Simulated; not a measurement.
# P8Pb8, a composed functional: a self-consistent calculation at fixed positions

Program: an electronic-structure code (development build), plane waves with its own PAW datasets. The cell is a slab in vacuum. It was generated, and needn't be a real material.

## Input

Lengths are in Å, energies in eV and positions fractional. Keys for the starting density, mixing and convergence are left out.

```yaml
crystal:
  lattice:
    - [7.330377, 0.0, 0.0]
    - [-0.799857, -12.840992, 0.0]
    - [0.0, 0.0, 22.38975489]
  atoms:
    - { symbol: P, position: [0.28162, 0.386562, 0.45589306] }
    - { symbol: P, position: [0.77592, 0.096549, 0.37963792] }
    - { symbol: P, position: [0.708725, 0.556163, 0.55993663] }
    - { symbol: P, position: [0.220161, 0.844, 0.62036208] }
    - { symbol: Pb, position: [0.789116, 0.342426, 0.4225641] }
    - { symbol: Pb, position: [0.297485, 0.127324, 0.41760076] }
    - { symbol: Pb, position: [0.216231, 0.584196, 0.59096516] }
    - { symbol: Pb, position: [0.688925, 0.800111, 0.57606522] }
    - { symbol: Pb, position: [0.366389, 0.313857, 0.61943728] }
    - { symbol: Pb, position: [0.875266, 0.089204, 0.5564736] }
    - { symbol: Pb, position: [0.612268, 0.626467, 0.38433539] }
    - { symbol: Pb, position: [0.100952, 0.838055, 0.45579562] }
    - { symbol: P, position: [0.139547, 0.579341, 0.41921998] }
    - { symbol: P, position: [0.618804, 0.899709, 0.41988054] }
    - { symbol: P, position: [0.867991, 0.33384, 0.58646421] }
    - { symbol: P, position: [0.355757, 0.050761, 0.58709175] }
kpoints:
  mp_grid: { grid: [3, 2, 1], shift: [0.0, 0.0, 0.0] }
magnetization:
  spin_polarized: false
scf:
  occupations: { method: fermi_dirac }
  lower_state_search: "off"
hamiltonian:
  pseudopotentials: { kind: paw }
  xc: { exchange: r2scan, correlation: pbe }
efield:
  axis: 3
  dipole_correction: true
  amplitude: 0.184
basis:
  ecutwfc: 500
```

## Result

- Free energy: -101399.5072 eV per cell, -6337.4692 eV per atom (its zero depends on the PAW datasets)
- Energy extrapolated to zero smearing: -101399.2669 eV per cell
- Valence electrons: 152
- k-points at the start of the run: 4
- Spin: not polarised

Electrons near each atom are the smooth valence density's integral over a sphere (radii in Å: P 1.39, Pb 1.40). The spheres may overlap, only waves up to 11 Å⁻¹ are summed, and the values aren't ionic charges.

| Atom | Electrons |
|---|---|
| P 1 | 3.84 |
| P 2 | 3.88 |
| P 3 | 3.84 |
| P 4 | 3.85 |
| Pb 5 | 11.69 |
| Pb 6 | 11.70 |
| Pb 7 | 11.68 |
| Pb 8 | 11.72 |
| Pb 9 | 11.69 |
| Pb 10 | 11.70 |
| Pb 11 | 11.70 |
| Pb 12 | 11.69 |
| P 13 | 3.86 |
| P 14 | 3.85 |
| P 15 | 3.85 |
| P 16 | 3.84 |

Long-wave Fourier components of the smooth valence density, as its integral over the cell times exp(-iG·r), in electrons:

| h k l | d, Å | Re | Im |
|---|---|---|---|
| 0 0 1 | 22.390 | -128 | 2.44 |
| 0 1 0 | 12.841 | -1.24 | -0.55 |
| 0 0 2 | 11.195 | 68.4 | -3.23 |
| 0 1 1 | 11.139 | -0.66 | -1.30 |
| 0 1 -1 | 11.139 | -0.90 | 0.84 |
| 0 1 2 | 8.438 | 7.32 | 3.50 |
| 0 1 -2 | 8.438 | 4.00 | 0.63 |
| 0 0 3 | 7.463 | -0.37 | 1.74 |
| 1 0 0 | 7.316 | -2.14 | -0.72 |
| 1 0 1 | 6.954 | 8.93 | 0.67 |
| 1 0 -1 | 6.954 | -11.6 | -0.95 |
| 1 -1 0 | 6.534 | 10.9 | 1.65 |
| 0 1 3 | 6.453 | -15.9 | -4.63 |
| 0 1 -3 | 6.453 | -5.05 | -3.02 |

This state isn't known to be the ground state.
